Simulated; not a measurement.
# Pd2CeSe3, r2SCAN: a self-consistent calculation at fixed positions

Program: an electronic-structure code (development build), plane waves with its own PAW datasets. The cell is a known structure type with other elements put in, then strained and with its atoms displaced. It was generated, and needn't be a real material.

## Input

Lengths are in Å, energies in eV and positions fractional. Keys for the starting density, mixing and convergence are left out.

```yaml
crystal:
  lattice:
    - [3.078578, 5.39398, -0.031291]
    - [-2.943808, 5.31617, -0.000518]
    - [-0.023875, -0.014248, 4.829973]
  atoms:
    - { symbol: Pd, position: [0.353821, 0.351392, 0.961555], spin: 1.0 }
    - { symbol: Pd, position: [0.668068, 0.704498, 0.977911], spin: 1.0 }
    - { symbol: Ce, position: [0.985923, 0.987451, 0.023984], spin: 1.0 }
    - { symbol: Se, position: [0.529452, 0.512812, 0.458486], spin: 0.0 }
    - { symbol: Se, position: [0.507472, 0.008622, 0.497677], spin: 0.0 }
    - { symbol: Se, position: [0.044954, 0.498245, 0.508295], spin: 0.0 }
kpoints:
  mp_grid: { grid: [4, 4, 4], shift: [0.5, 0.0, 0.5] }
magnetization:
  spin_polarized: true
scf:
  occupations: { method: fermi_dirac, width: 0.0409 }
hamiltonian:
  pseudopotentials: { kind: paw }
  xc: r2scan
basis:
  ecutwfc: 500
```

## Result

- Free energy: -36996.9061 eV per cell, -6166.1510 eV per atom (its zero depends on the PAW datasets)
- Energy extrapolated to zero smearing: -36996.8872 eV per cell
- Valence electrons: 96
- k-points at the start of the run: 32
- Spin: collinear
- Total spin moment of the cell: about 1.3 μB

Electrons near each atom are the smooth valence density's integral over a sphere (radii in Å: Pd 1.40, Ce 1.40, Se 1.40). The spheres may overlap, only waves up to 11 Å⁻¹ are summed, and the values aren't ionic charges. The spin moments are the program's own, from other spheres that don't overlap.

| Atom | Electrons | Spin moment, μB |
|---|---|---|
| Pd 1 | 17.06 | -0.01 |
| Pd 2 | 17.03 | -0.01 |
| Ce 3 | 9.15 | 1.29 |
| Se 4 | 14.79 | -0.01 |
| Se 5 | 14.80 | -0.01 |
| Se 6 | 14.80 | -0.01 |

Long-wave Fourier components of the smooth valence density, as its integral over the cell times exp(-iG·r), in electrons:

| h k l | d, Å | Re | Im |
|---|---|---|---|
| 1 1 0 | 5.354 | -20.9 | 6.73 |
| 1 0 0 | 5.306 | -23.1 | 1.29 |
| 0 1 0 | 5.192 | -19.3 | 3.31 |
| 0 0 1 | 4.830 | -2.82 | 1.51 |
| 1 1 -1 | 3.596 | 7.92 | 9.06 |
| 1 0 -1 | 3.592 | 1.69 | 2.26 |
| 1 1 1 | 3.576 | 2.79 | -3.89 |
| 1 0 1 | 3.551 | 5.13 | 2.46 |
| 0 1 1 | 3.546 | 7.08 | 1.57 |
| 0 1 -1 | 3.526 | 4.88 | 3.54 |
| 2 1 0 | 3.105 | 18.7 | 2.95 |
| 1 2 0 | 3.037 | 15.2 | -5.83 |
| 1 -1 0 | 3.010 | 17.0 | 4.49 |
| 2 2 0 | 2.677 | 21.2 | -6.05 |

This state isn't known to be the ground state. An open f shell has many self-consistent states, and a run often ends in a higher one.
